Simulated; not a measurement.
# O6W2, a composed functional: a self-consistent calculation at fixed positions

Program: an electronic-structure code (development build), plane waves with its own PAW datasets. The cell is strained, with displaced atoms. It was generated, and needn't be a real material.

## Input

Lengths are in Å, energies in eV and positions fractional. Keys for the starting density, mixing and convergence are left out.

```yaml
crystal:
  lattice:
    - [5.32796627, -0.08485793, 0.02855376]
    - [-0.08485793, 5.53210276, 0.00175718]
    - [0.01923962, 0.00118399, 3.60383728]
  atoms:
    - { symbol: O, position: [0.24426445, 0.25799487, 0.468817] }
    - { symbol: O, position: [0.75765459, 0.75935765, 0.51900463] }
    - { symbol: W, position: [0.2380026, 0.26002703, 0.93121638] }
    - { symbol: W, position: [0.76381964, 0.75236851, 0.08328709] }
    - { symbol: O, position: [0.97789358, 0.99396785, 0.00546323] }
    - { symbol: O, position: [0.49699391, 0.98884785, 0.00321451] }
    - { symbol: O, position: [0.51099124, 0.50339674, 0.00661063] }
    - { symbol: O, position: [0.00049307, 0.49862119, 0.99959386] }
kpoints:
  mp_grid: { grid: [2, 2, 3], shift: [0, 0, 0] }
magnetization:
  spin_polarized: false
scf:
  occupations: { method: fermi_dirac, width: 0.0145 }
hamiltonian:
  pseudopotentials: { kind: paw }
  xc: { exchange: pbe, correlation: pbe, exx: { coeff: 0.201 } }
basis:
  ecutwfc: 420
```

## Result

The hybrid ran on the mesh above. Its free energy and density were then corrected to a 4×3×5 mesh, by adding the change that a PBE run showed between the two meshes.

- Free energy: -24170.0893 eV per cell, -3021.2612 eV per atom (its zero depends on the PAW datasets)
- Valence electrons: 64
- k-points at the start of the run: 8
- Spin: not polarised

Electrons near each atom are the smooth valence density's integral over a sphere (radii in Å: O 0.95, W 1.40). The spheres may overlap, only waves up to 11 Å⁻¹ are summed, and the values aren't ionic charges.

| Atom | Electrons |
|---|---|
| O 1 | 6.05 |
| O 2 | 6.19 |
| W 3 | 13.65 |
| W 4 | 14.60 |
| O 5 | 5.93 |
| O 6 | 5.71 |
| O 7 | 5.80 |
| O 8 | 5.84 |

Long-wave Fourier components of the smooth valence density, as its integral over the cell times exp(-iG·r), in electrons:

| h k l | d, Å | Re | Im |
|---|---|---|---|
| 0 1 0 | 5.530 | -0.45 | 0.73 |
| 1 0 0 | 5.326 | 2.03 | 1.05 |
| 1 -1 0 | 3.897 | 27.7 | 1.69 |
| 1 1 0 | 3.777 | -27.4 | 1.37 |
| 0 0 1 | 3.604 | 24.9 | -1.54 |
| 0 1 1 | 3.020 | 4.82 | -0.01 |
| 0 1 -1 | 3.018 | -5.55 | 0.50 |
| 1 0 1 | 3.000 | 5.75 | 0.55 |
| 1 0 -1 | 2.970 | -4.51 | 0.47 |
| 0 2 0 | 2.765 | -4.23 | 2.81 |
| 2 0 0 | 2.663 | -4.02 | 0.95 |
| 1 -1 1 | 2.655 | 2.07 | -0.61 |
| 1 -1 -1 | 2.636 | 3.04 | 1.58 |
| 1 1 1 | 2.618 | -2.26 | 0.54 |

This state isn't known to be the ground state.
